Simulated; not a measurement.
# Fe2K2Se4, PBE: a self-consistent calculation at fixed positions

Program: an electronic-structure code (development build), plane waves with its own PAW datasets. The cell is a known structure type with other elements put in, then strained and with its atoms displaced. It was generated, and needn't be a real material.

## Input

Lengths are in Å, energies in eV and positions fractional. Keys for the starting density, mixing and convergence are left out.

```yaml
crystal:
  lattice:
    - [3.517371, 5.748994, -0.008144]
    - [3.639313, -5.825223, -0.021238]
    - [2.171519, -0.02865, -5.227868]
  atoms:
    - { symbol: Fe, position: [0.989655, 0.001817, 0.759463] }
    - { symbol: Fe, position: [0.993679, 0.985335, 0.255804] }
    - { symbol: K, position: [0.362336, 0.63074, 0.742786] }
    - { symbol: K, position: [0.633081, 0.352534, 0.24425] }
    - { symbol: Se, position: [0.293153, 0.076566, 0.890861] }
    - { symbol: Se, position: [0.920695, 0.708296, 0.626834] }
    - { symbol: Se, position: [0.69584, 0.922322, 0.128536] }
    - { symbol: Se, position: [0.083745, 0.292879, 0.375331] }
kpoints:
  mp_grid: { grid: [3, 3, 4], shift: [0.5, 0.5, 0.5] }
magnetization:
  spin_polarized: false
scf:
  occupations: { method: fermi_dirac }
  lower_state_search: "off"
hamiltonian:
  pseudopotentials: { kind: paw }
  xc: pbe
basis:
  ecutwfc: 420
```

## Result

- Free energy: -33917.2897 eV per cell, -4239.6612 eV per atom (its zero depends on the PAW datasets)
- Energy extrapolated to zero smearing: -33917.1357 eV per cell
- Valence electrons: 114
- k-points at the start of the run: 18
- Spin: not polarised

Electrons near each atom are the smooth valence density's integral over a sphere (radii in Å: Fe 1.40, K 1.40, Se 1.40). The spheres may overlap, only waves up to 11 Å⁻¹ are summed, and the values aren't ionic charges.

| Atom | Electrons |
|---|---|
| Fe 1 | 16.12 |
| Fe 2 | 16.19 |
| K 3 | 7.81 |
| K 4 | 7.81 |
| Se 5 | 15.16 |
| Se 6 | 15.18 |
| Se 7 | 15.19 |
| Se 8 | 15.13 |

Long-wave Fourier components of the smooth valence density, as its integral over the cell times exp(-iG·r), in electrons:

| h k l | d, Å | Re | Im |
|---|---|---|---|
| 1 -1 0 | 5.786 | 38.6 | 0.53 |
| 0 1 0 | 5.778 | 37.1 | 0.77 |
| 1 0 0 | 5.686 | 35.3 | 0.72 |
| 0 0 1 | 5.219 | 1.05 | -1.14 |
| 0 1 1 | 4.762 | 4.03 | -2.33 |
| 1 0 1 | 4.702 | -4.36 | 0.79 |
| 1 -1 -1 | 3.879 | -21.0 | -2.01 |
| 1 -1 1 | 3.871 | 19.6 | -0.81 |
| 1 1 1 | 3.458 | 0.15 | 0.11 |
| 1 -2 0 | 3.357 | 24.4 | -1.00 |
| 0 1 -1 | 3.348 | 35.6 | 0.58 |
| 1 0 -1 | 3.332 | -33.9 | -1.61 |
| 2 -1 0 | 3.303 | 26.0 | -0.59 |
| 1 1 0 | 3.299 | 2.22 | 2.61 |

This state isn't known to be the ground state.
